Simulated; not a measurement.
# Au4Sn6, r2SCAN: a self-consistent calculation at fixed positions

Program: an electronic-structure code (development build), plane waves with its own PAW datasets. The cell is a known structure type with other elements put in, at an estimated volume. It was generated, and needn't be a real material.

## Input

Lengths are in Å, energies in eV and positions fractional. Keys for the starting density, mixing and convergence are left out.

```yaml
crystal:
  lattice:
    - [6.435513, 0.0, 0.0]
    - [3.217757, -7.924474, 0.0]
    - [1.61856, 0.0, -4.868401]
  atoms:
    - { symbol: Au, position: [0.1086, 0.7828, 0.0] }
    - { symbol: Au, position: [0.8914, 0.2172, 0.0] }
    - { symbol: Au, position: [0.5, 0.5, 0.5] }
    - { symbol: Au, position: [0.0, 0.5, 0.5] }
    - { symbol: Sn, position: [0.6848, 0.0, 0.526] }
    - { symbol: Sn, position: [0.3152, 0.0, 0.474] }
    - { symbol: Sn, position: [0.5526, 0.2422, 0.8188] }
    - { symbol: Sn, position: [0.2052, 0.2422, 0.1812] }
    - { symbol: Sn, position: [0.4474, 0.7578, 0.1812] }
    - { symbol: Sn, position: [0.7948, 0.7578, 0.8188] }
kpoints:
  mp_grid: { grid: [3, 3, 4], shift: [0.0, 0.5, 0.5] }
magnetization:
  spin_polarized: false
scf:
  occupations: { method: gaussian, width: 0.1886 }
  lower_state_search: "off"
hamiltonian:
  pseudopotentials: { kind: paw }
  xc: r2scan
basis:
  ecutwfc: 500
```

## Result

- Free energy: -88877.1575 eV per cell, -8887.7158 eV per atom (its zero depends on the PAW datasets)
- Energy extrapolated to zero smearing: -88877.1045 eV per cell
- Valence electrons: 160
- k-points at the start of the run: 12
- Spin: not polarised

Electrons near each atom are the smooth valence density's integral over a sphere (radii in Å: Au 1.40, Sn 1.40). The spheres may overlap, only waves up to 11 Å⁻¹ are summed, and the values aren't ionic charges.

| Atom | Electrons |
|---|---|
| Au 1 | 17.89 |
| Au 2 | 17.89 |
| Au 3 | 17.86 |
| Au 4 | 17.86 |
| Sn 5 | 12.71 |
| Sn 6 | 12.71 |
| Sn 7 | 12.74 |
| Sn 8 | 12.74 |
| Sn 9 | 12.74 |
| Sn 10 | 12.74 |

Long-wave Fourier components of the smooth valence density, as its integral over the cell times exp(-iG·r), in electrons:

| h k l | d, Å | Re | Im |
|---|---|---|---|
| 0 1 0 | 7.925 | -0.20 | 0.00 |
| 1 0 0 | 5.699 | 0.63 | 0.00 |
| 1 1 0 | 5.699 | 0.63 | 0.00 |
| 0 0 1 | 4.868 | -3.27 | 0.00 |
| 1 0 1 | 4.395 | -2.00 | 0.00 |
| 1 1 1 | 4.395 | -2.00 | 0.00 |
| 0 1 1 | 4.148 | 15.9 | 0.00 |
| 0 1 -1 | 4.148 | 15.9 | 0.00 |
| 1 2 0 | 3.995 | -9.10 | 0.00 |
| 1 -1 0 | 3.995 | -9.10 | 0.00 |
| 0 2 0 | 3.962 | -17.3 | 0.00 |
| 1 2 1 | 3.458 | 16.2 | 0.00 |
| 1 -1 1 | 3.458 | 16.2 | 0.00 |
| 1 0 -1 | 3.258 | 44.5 | 0.00 |

This state isn't known to be the ground state.
